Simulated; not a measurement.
# B2N3Ce3Ni2, PBE: a self-consistent calculation at fixed positions

Program: an electronic-structure code (development build), plane waves with its own PAW datasets. The cell matches entry 1510978 of the Crystallography Open Database, at 1.048 times its volume per atom.

## Input

Lengths are in Å, energies in eV and positions fractional. Keys for the starting density, mixing and convergence are left out.

```yaml
crystal:
  lattice:
    - [0.0, 3.638369, 0.0]
    - [3.638369, 0.0, 0.0]
    - [1.819184, 1.819184, -10.301956]
  atoms:
    - { symbol: B, position: [0.19767, 0.19767, 0.60466] }
    - { symbol: B, position: [0.80233, 0.80233, 0.39534] }
    - { symbol: "N", position: [0.11431, 0.11431, 0.77138] }
    - { symbol: "N", position: [0.88569, 0.88569, 0.22862] }
    - { symbol: Ce, position: [0.37306, 0.37306, 0.25388] }
    - { symbol: Ce, position: [0.62694, 0.62694, 0.74612] }
    - { symbol: "N", position: [0.5, 0.5, 0.0] }
    - { symbol: Ce, position: [0.0, 0.0, 0.0] }
    - { symbol: Ni, position: [0.25, 0.75, 0.5] }
    - { symbol: Ni, position: [0.75, 0.25, 0.5] }
kpoints:
  mp_grid: { grid: [5, 5, 2], shift: [0.5, 0.5, 0.5] }
magnetization:
  spin_polarized: false
scf:
  occupations: { method: fermi_dirac }
  lower_state_search: "off"
hamiltonian:
  pseudopotentials: { kind: paw }
  xc: pbe
basis:
  ecutwfc: 420
```

## Result

- Free energy: -32880.5029 eV per cell, -3288.0503 eV per atom (its zero depends on the PAW datasets)
- Energy extrapolated to zero smearing: -32880.2781 eV per cell
- Valence electrons: 93
- k-points at the start of the run: 15
- Spin: not polarised

Electrons near each atom are the smooth valence density's integral over a sphere (radii in Å: B 1.15, N 1.02, Ce 1.40, Ni 1.38). The spheres may overlap, only waves up to 11 Å⁻¹ are summed, and the values aren't ionic charges.

| Atom | Electrons |
|---|---|
| B 1 | 2.95 |
| B 2 | 2.95 |
| N 3 | 4.87 |
| N 4 | 4.87 |
| Ce 5 | 9.39 |
| Ce 6 | 9.39 |
| N 7 | 4.71 |
| Ce 8 | 9.48 |
| Ni 9 | 18.14 |
| Ni 10 | 18.14 |

Long-wave Fourier components of the smooth valence density, as its integral over the cell times exp(-iG·r), in electrons:

| h k l | d, Å | Re | Im |
|---|---|---|---|
| 0 0 1 | 10.302 | -22.9 | 0.00 |
| 0 0 2 | 5.151 | 21.2 | 0.00 |
| 0 1 0 | 3.583 | 0.66 | 0.00 |
| 0 1 1 | 3.583 | 0.66 | 0.00 |
| 1 0 0 | 3.583 | 0.66 | 0.00 |
| 1 0 1 | 3.583 | 0.66 | 0.00 |
| 0 0 3 | 3.434 | -20.3 | 0.00 |
| 0 1 2 | 3.215 | 2.53 | 0.00 |
| 0 1 -1 | 3.215 | 2.53 | 0.00 |
| 1 0 2 | 3.215 | 2.53 | 0.00 |
| 1 0 -1 | 3.215 | 2.53 | 0.00 |
| 0 1 3 | 2.727 | 2.20 | 0.00 |
| 1 0 3 | 2.727 | 2.20 | 0.00 |
| 1 0 -2 | 2.727 | 2.20 | 0.00 |

This state isn't known to be the ground state.
